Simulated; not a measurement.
# Dy2Cl4, PBE +U: a self-consistent calculation at fixed positions

Program: an electronic-structure code (development build), plane waves with its own PAW datasets. The cell is a known structure type with other elements put in, at an estimated volume. It was generated, and needn't be a real material.

## Input

Lengths are in Å, energies in eV and positions fractional. Keys for the starting density, mixing and convergence are left out.

```yaml
crystal:
  lattice:
    - [3.27228162, 3.27228162, 0.0]
    - [-3.27228162, 3.27228162, 0.0]
    - [0.0, 0.0, 6.54456325]
  atoms:
    - { symbol: Dy, position: [0.0, 0.0, 0.0], spin: 4.0 }
    - { symbol: Dy, position: [0.5, 0.5, 0.5], spin: -4.0 }
    - { symbol: Cl, position: [0.5, 0.0, 0.25] }
    - { symbol: Cl, position: [0.0, 0.5, 0.75] }
    - { symbol: Cl, position: [0.5, 0.0, 0.75] }
    - { symbol: Cl, position: [0.0, 0.5, 0.25] }
kpoints:
  mp_grid: { grid: [4, 4, 3], shift: [0.0, 0.0, 0.0] }
magnetization:
  spin_polarized: true
scf:
  occupations: { method: fermi_dirac, width: 0.0455 }
hamiltonian:
  pseudopotentials: { kind: paw }
  xc: pbe
  hubbard:
    projectors: all-electron-ortho-atomic
    sites: [{ species: Dy, l: f, u_eff: 6.54 }]
basis:
  ecutwfc: 420
```

## Result

- Free energy: -25540.7280 eV per cell, -4256.7880 eV per atom (its zero depends on the PAW datasets)
- Energy extrapolated to zero smearing: -25540.7280 eV per cell
- Valence electrons: 68
- k-points at the start of the run: 26 (the crystal's symmetry wasn't imposed)
- Spin: collinear
- Total spin moment of the cell: about 0.0 μB

Electrons near each atom are the smooth valence density's integral over a sphere (radii in Å: Dy 1.40, Cl 1.28). The spheres may overlap, only waves up to 11 Å⁻¹ are summed, and the values aren't ionic charges. The spin moments are the program's own, from other spheres that don't overlap.

| Atom | Electrons | Spin moment, μB |
|---|---|---|
| Dy 1 | 17.98 | 3.98 |
| Dy 2 | 17.98 | -3.98 |
| Cl 3 | 6.32 | 0.00 |
| Cl 4 | 6.32 | 0.00 |
| Cl 5 | 6.32 | 0.00 |
| Cl 6 | 6.32 | 0.00 |

Long-wave Fourier components of the smooth valence density, as the integral over the cell of the density times exp(-iG·r), in electrons:

| h k l | d, Å | Re | Im |
|---|---|---|---|
| 0 1 1 | 3.779 | 29.4 | 0.00 |
| 0 1 -1 | 3.779 | 29.4 | 0.00 |
| 1 0 1 | 3.779 | 29.4 | 0.00 |
| 1 0 -1 | 3.779 | 29.4 | 0.00 |
| 0 0 2 | 3.272 | 11.2 | 0.00 |
| 1 1 0 | 3.272 | 11.2 | 0.00 |
| 1 -1 0 | 3.272 | 11.2 | 0.00 |
| 1 1 2 | 2.314 | 29.5 | 0.00 |
| 1 1 -2 | 2.314 | 29.5 | 0.00 |
| 1 -1 2 | 2.314 | 29.5 | 0.00 |
| 1 -1 -2 | 2.314 | 29.5 | 0.00 |
| 0 2 0 | 2.314 | 29.5 | 0.00 |
| 2 0 0 | 2.314 | 29.5 | 0.00 |
| 0 1 3 | 1.973 | 17.3 | 0.00 |

This state isn't known to be the ground state. An open f shell has many self-consistent states, and a run often ends in a higher one.
